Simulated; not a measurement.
# Ba2O9PbNb2, a composed functional: a self-consistent calculation at fixed positions

Program: an electronic-structure code (development build), plane waves with its own PAW datasets. The cell is a known structure type with other elements put in, at an estimated volume. It was generated, and needn't be a real material.

## Input

Lengths are in Å, energies in eV and positions fractional. Keys for the starting density, mixing and convergence are left out.

```yaml
crystal:
  lattice:
    - [-2.78580483, 2.79138439, 0.0]
    - [2.78580483, 0.0, 12.95003652]
    - [2.78580483, 2.79138439, 0.0]
  atoms:
    - { symbol: Ba, position: [0.202, 0.404, 0.798] }
    - { symbol: Ba, position: [0.798, 0.596, 0.202] }
    - { symbol: O, position: [0.25, 0.5, 0.25] }
    - { symbol: O, position: [0.5, 0.0, 0.5] }
    - { symbol: Pb, position: [0.0, 0.0, 0.0] }
    - { symbol: O, position: [0.088, 0.176, 0.412] }
    - { symbol: O, position: [0.412, 0.824, 0.088] }
    - { symbol: Nb, position: [0.412, 0.824, 0.588] }
    - { symbol: Nb, position: [0.588, 0.176, 0.412] }
    - { symbol: O, position: [0.324, 0.648, 0.676] }
    - { symbol: O, position: [0.676, 0.352, 0.324] }
    - { symbol: O, position: [0.912, 0.824, 0.588] }
    - { symbol: O, position: [0.588, 0.176, 0.912] }
    - { symbol: O, position: [0.75, 0.5, 0.75] }
kpoints:
  mp_grid: { grid: [5, 2, 5], shift: [0.5, 0.0, 0.5] }
magnetization:
  spin_polarized: false
scf:
  occupations: { method: fermi_dirac }
  lower_state_search: "off"
hamiltonian:
  pseudopotentials: { kind: paw }
  xc:
    exchange: { pbe: { weight: 1.0, kappa: 1.259, mu: 0.265 } }
    correlation: pbe
basis:
  ecutwfc: 420
```

## Result

- Free energy: -38337.2434 eV per cell, -2738.3745 eV per atom (its zero depends on the PAW datasets)
- Energy extrapolated to zero smearing: -38337.0873 eV per cell
- Valence electrons: 114
- k-points at the start of the run: 18
- Spin: not polarised

Electrons near each atom are the smooth valence density's integral over a sphere (radii in Å: Ba 1.40, O 0.95, Pb 1.40, Nb 1.40). The spheres may overlap, only waves up to 11 Å⁻¹ are summed, and the values aren't ionic charges.

| Atom | Electrons |
|---|---|
| Ba 1 | 7.66 |
| Ba 2 | 7.66 |
| O 3 | 5.64 |
| O 4 | 5.61 |
| Pb 5 | 11.72 |
| O 6 | 5.76 |
| O 7 | 5.76 |
| Nb 8 | 11.70 |
| Nb 9 | 11.70 |
| O 10 | 5.47 |
| O 11 | 5.47 |
| O 12 | 5.76 |
| O 13 | 5.76 |
| O 14 | 5.64 |

Long-wave Fourier components of the smooth valence density, as its integral over the cell times exp(-iG·r), in electrons:

| h k l | d, Å | Re | Im |
|---|---|---|---|
| 0 1 0 | 12.950 | 6.54 | 0.00 |
| 0 2 0 | 6.475 | 4.56 | 0.00 |
| 0 3 0 | 4.317 | -21.1 | 0.00 |
| 0 0 1 | 3.899 | -11.6 | 0.00 |
| 0 1 1 | 3.899 | -11.6 | 0.00 |
| 1 0 0 | 3.899 | -11.6 | 0.00 |
| 1 -1 0 | 3.899 | -11.6 | 0.00 |
| 0 1 -1 | 3.587 | 7.47 | 0.00 |
| 0 2 1 | 3.587 | 7.47 | 0.00 |
| 1 1 0 | 3.587 | 7.47 | 0.00 |
| 1 -2 0 | 3.587 | 7.47 | 0.00 |
| 0 4 0 | 3.237 | -1.30 | 0.00 |
| 0 2 -1 | 3.138 | 16.9 | 0.00 |
| 0 3 1 | 3.138 | 16.9 | 0.00 |

This state isn't known to be the ground state.
